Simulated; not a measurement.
# MgCa3, r2SCAN: a self-consistent calculation at fixed positions

Program: an electronic-structure code (development build), plane waves with its own PAW datasets. The cell is a known structure type with other elements put in, at an estimated volume. It was generated, and needn't be a real material.

## Input

Lengths are in Å, energies in eV and positions fractional. Keys for the starting density, mixing and convergence are left out.

```yaml
crystal:
  lattice:
    - [0.0, 5.065268, 0.0]
    - [5.065268, 0.0, 0.0]
    - [2.532634, 2.532634, -4.907516]
  atoms:
    - { symbol: Mg, position: [0.0, 0.0, 0.0] }
    - { symbol: Ca, position: [0.5, 0.5, 0.0] }
    - { symbol: Ca, position: [0.25, 0.75, 0.5] }
    - { symbol: Ca, position: [0.75, 0.25, 0.5] }
kpoints:
  mp_grid: { grid: [4, 4, 4], shift: [0.0, 0.0, 0.5] }
magnetization:
  spin_polarized: false
scf:
  occupations: { method: fermi_dirac }
  lower_state_search: "off"
hamiltonian:
  pseudopotentials: { kind: paw }
  xc: r2scan
basis:
  ecutwfc: 500
```

## Result

- Free energy: -7391.2164 eV per cell, -1847.8041 eV per atom (its zero depends on the PAW datasets)
- Energy extrapolated to zero smearing: -7391.1488 eV per cell
- Valence electrons: 40
- k-points at the start of the run: 11
- Spin: not polarised

Electrons near each atom are the smooth valence density's integral over a sphere (radii in Å: Mg 1.40, Ca 1.40). The spheres may overlap, only waves up to 11 Å⁻¹ are summed, and the values aren't ionic charges.

| Atom | Electrons |
|---|---|
| Mg 1 | 8.84 |
| Ca 2 | 8.42 |
| Ca 3 | 8.41 |
| Ca 4 | 8.41 |

Long-wave Fourier components of the smooth valence density, as its integral over the cell times exp(-iG·r), in electrons:

| h k l | d, Å | Re | Im |
|---|---|---|---|
| 0 0 1 | 4.907 | 0.90 | 0.00 |
| 0 1 0 | 4.501 | 1.05 | 0.00 |
| 0 1 1 | 4.501 | 1.05 | 0.00 |
| 1 0 0 | 4.501 | 1.05 | 0.00 |
| 1 0 1 | 4.501 | 1.05 | 0.00 |
| 1 1 1 | 3.582 | 1.32 | 0.00 |
| 1 -1 0 | 3.582 | 1.32 | 0.00 |
| 1 1 0 | 2.893 | 22.9 | 0.00 |
| 1 1 2 | 2.893 | 22.9 | 0.00 |
| 1 -1 1 | 2.893 | 22.9 | 0.00 |
| 1 -1 -1 | 2.893 | 22.9 | 0.00 |
| 0 1 2 | 2.748 | 1.54 | 0.00 |
| 0 1 -1 | 2.748 | 1.54 | 0.00 |
| 1 0 2 | 2.748 | 1.54 | 0.00 |

This state isn't known to be the ground state.
